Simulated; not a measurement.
# Rh3Pa, HSE06: a self-consistent calculation at fixed positions

Program: an electronic-structure code (development build), plane waves with its own PAW datasets. The cell matches entry 1523566 of the Crystallography Open Database, at 0.985 times its volume per atom.

## Input

Lengths are in Å, energies in eV and positions fractional. Keys for the starting density, mixing and convergence are left out.

```yaml
crystal:
  lattice:
    - [4.016366, 0.0, 0.0]
    - [0.0, 4.016366, 0.0]
    - [0.0, 0.0, 4.016366]
  atoms:
    - { symbol: Rh, position: [0.0, 0.5, 0.5], spin: 1.0 }
    - { symbol: Rh, position: [0.5, 0.0, 0.5], spin: 1.0 }
    - { symbol: Rh, position: [0.5, 0.5, 0.0], spin: 1.0 }
    - { symbol: Pa, position: [0.0, 0.0, 0.0] }
kpoints:
  mp_grid: { grid: [3, 3, 3], shift: [0, 0, 0] }
magnetization:
  spin_polarized: true
scf:
  occupations: { method: fermi_dirac, width: 0.0322 }
hamiltonian:
  pseudopotentials: { kind: paw }
  xc: hse06
basis:
  ecutwfc: 420
```

## Result

The hybrid ran on the mesh above. Its free energy and density were then corrected to a 5×5×5 mesh, by adding the change that a PBE run showed between the two meshes.

- Free energy: -32867.1679 eV per cell, -8216.7920 eV per atom (its zero depends on the PAW datasets)
- Valence electrons: 64
- k-points at the start of the run: 4
- Spin: collinear
- Total spin moment of the cell: about 0.0 μB

Electrons near each atom are the smooth valence density's integral over a sphere (radii in Å: Rh 1.40, Pa 1.40). The spheres may overlap, only waves up to 11 Å⁻¹ are summed, and the values aren't ionic charges. The spin moments are the program's own, from other spheres that don't overlap.

| Atom | Electrons | Spin moment, μB |
|---|---|---|
| Rh 1 | 16.50 | 0.01 |
| Rh 2 | 16.50 | 0.01 |
| Rh 3 | 16.50 | 0.01 |
| Pa 4 | 9.84 | -0.01 |

Long-wave Fourier components of the smooth valence density, as its integral over the cell times exp(-iG·r), in electrons:

| h k l | d, Å | Re | Im |
|---|---|---|---|
| 0 0 1 | 4.016 | -5.99 | 0.00 |
| 0 1 0 | 4.016 | -5.99 | 0.00 |
| 1 0 0 | 4.016 | -5.99 | 0.00 |
| 0 1 1 | 2.840 | -6.12 | 0.00 |
| 0 1 -1 | 2.840 | -6.12 | 0.00 |
| 1 0 1 | 2.840 | -6.12 | 0.00 |
| 1 0 -1 | 2.840 | -6.12 | 0.00 |
| 1 1 0 | 2.840 | -6.12 | 0.00 |
| 1 -1 0 | 2.840 | -6.12 | 0.00 |
| 1 1 1 | 2.319 | 27.0 | 0.00 |
| 1 1 -1 | 2.319 | 27.0 | 0.00 |
| 1 -1 1 | 2.319 | 27.0 | 0.00 |
| 1 -1 -1 | 2.319 | 27.0 | 0.00 |
| 0 0 2 | 2.008 | 21.6 | 0.00 |

This state isn't known to be the ground state.
